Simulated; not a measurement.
# MnS, a composed functional: a self-consistent calculation at fixed positions

Program: an electronic-structure code (development build), plane waves with its own PAW datasets. The cell is a known structure type with other elements put in, then strained and with its atoms displaced. It was generated, and needn't be a real material.

## Input

Lengths are in Å, energies in eV and positions fractional. Keys for the starting density, mixing and convergence are left out.

```yaml
crystal:
  lattice:
    - [-0.090094, 2.603046, 2.584725]
    - [2.578074, -0.05851, 2.553142]
    - [2.51457, 2.507958, 0.004994]
  atoms:
    - { symbol: Mn, position: [0.009669, 0.006499, 0.995188] }
    - { symbol: S, position: [0.501501, 0.504738, 0.493592] }
kpoints:
  mp_grid: { grid: [6, 6, 6], shift: [0.0, 0.0, 0.0] }
magnetization:
  spin_polarized: false
scf:
  occupations: { method: fermi_dirac }
  lower_state_search: "off"
hamiltonian:
  pseudopotentials: { kind: paw }
  xc:
    exchange: { pbe: { weight: 1.0, kappa: 0.678, mu: 0.2314 } }
    correlation: lda
basis:
  ecutwfc: 420
```

## Result

- Free energy: -4846.7639 eV per cell, -2423.3820 eV per atom (its zero depends on the PAW datasets)
- Energy extrapolated to zero smearing: -4846.6410 eV per cell
- Valence electrons: 21
- k-points at the start of the run: 112
- Spin: not polarised

Electrons near each atom are the smooth valence density's integral over a sphere (radii in Å: Mn 1.40, S 1.32). The spheres may overlap, only waves up to 11 Å⁻¹ are summed, and the values aren't ionic charges.

| Atom | Electrons |
|---|---|
| Mn 1 | 14.14 |
| S 2 | 5.37 |

Long-wave Fourier components of the smooth valence density, as its integral over the cell times exp(-iG·r), in electrons:

| h k l | d, Å | Re | Im |
|---|---|---|---|
| 1 0 0 | 3.062 | 7.77 | -0.63 |
| 0 1 0 | 3.013 | 7.76 | -0.35 |
| 1 1 1 | 2.924 | 7.70 | -0.75 |
| 0 0 1 | 2.917 | 7.72 | 0.21 |
| 0 1 1 | 2.588 | 11.4 | -0.08 |
| 1 0 1 | 2.581 | 11.3 | -0.23 |
| 1 1 0 | 2.566 | 11.2 | -1.03 |
| 1 -1 0 | 1.884 | 7.71 | -0.13 |
| 2 1 1 | 1.833 | 7.34 | -0.92 |
| 1 0 -1 | 1.831 | 7.36 | -0.65 |
| 1 2 1 | 1.813 | 7.25 | -0.78 |
| 0 1 -1 | 1.807 | 7.23 | -0.52 |
| 1 1 2 | 1.776 | 7.06 | -0.26 |
| 1 -1 -1 | 1.591 | 5.66 | -0.30 |

This state isn't known to be the ground state.
